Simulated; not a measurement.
# NClCa2, r2SCAN: a self-consistent calculation at fixed positions

Program: an electronic-structure code (development build), plane waves with its own PAW datasets. The cell is a known structure type with other elements put in, at an estimated volume. It was generated, and needn't be a real material.

## Input

Lengths are in Å, energies in eV and positions fractional. Keys for the starting density, mixing and convergence are left out.

```yaml
crystal:
  lattice:
    - [1.877068, 3.251171, 0.0]
    - [-1.877068, 3.251171, 0.0]
    - [0.0, -2.167447, 6.725026]
  atoms:
    - { symbol: "N", position: [0.5, 0.5, 0.5] }
    - { symbol: Cl, position: [0.0, 0.0, 0.0] }
    - { symbol: Ca, position: [0.2308, 0.2308, 0.6924] }
    - { symbol: Ca, position: [0.7692, 0.7692, 0.3076] }
kpoints:
  mp_grid: { grid: [6, 6, 3], shift: [0.0, 0.0, 0.5] }
magnetization:
  spin_polarized: false
scf:
  occupations: { method: fermi_dirac, width: 0.1357 }
  lower_state_search: "off"
hamiltonian:
  pseudopotentials: { kind: paw }
  xc: r2scan
basis:
  ecutwfc: 500
```

## Result

- Free energy: -5118.8318 eV per cell, -1279.7079 eV per atom (its zero depends on the PAW datasets)
- Energy extrapolated to zero smearing: -5118.8317 eV per cell
- Valence electrons: 32
- k-points at the start of the run: 34
- Spin: not polarised

Electrons near each atom are the smooth valence density's integral over a sphere (radii in Å: N 1.02, Cl 1.28, Ca 1.40). The spheres may overlap, only waves up to 11 Å⁻¹ are summed, and the values aren't ionic charges.

| Atom | Electrons |
|---|---|
| N 1 | 4.70 |
| Cl 2 | 6.27 |
| Ca 3 | 8.48 |
| Ca 4 | 8.48 |

Long-wave Fourier components of the smooth valence density, as its integral over the cell times exp(-iG·r), in electrons:

| h k l | d, Å | Re | Im |
|---|---|---|---|
| 0 0 1 | 6.725 | -4.93 | 0.00 |
| 0 0 2 | 3.362 | -1.14 | 0.00 |
| 0 1 0 | 3.210 | 1.47 | 0.00 |
| 1 0 0 | 3.210 | 1.47 | 0.00 |
| 1 1 -1 | 3.210 | 1.47 | 0.00 |
| 0 1 -1 | 3.094 | -3.84 | 0.00 |
| 1 0 -1 | 3.094 | -3.84 | 0.00 |
| 1 1 0 | 3.094 | -3.84 | 0.00 |
| 0 1 1 | 2.733 | 15.5 | 0.00 |
| 1 0 1 | 2.733 | 15.5 | 0.00 |
| 1 1 -2 | 2.733 | 15.5 | 0.00 |
| 0 1 -2 | 2.532 | 5.20 | 0.00 |
| 1 0 -2 | 2.532 | 5.20 | 0.00 |
| 1 1 1 | 2.532 | 5.20 | 0.00 |

This state isn't known to be the ground state.
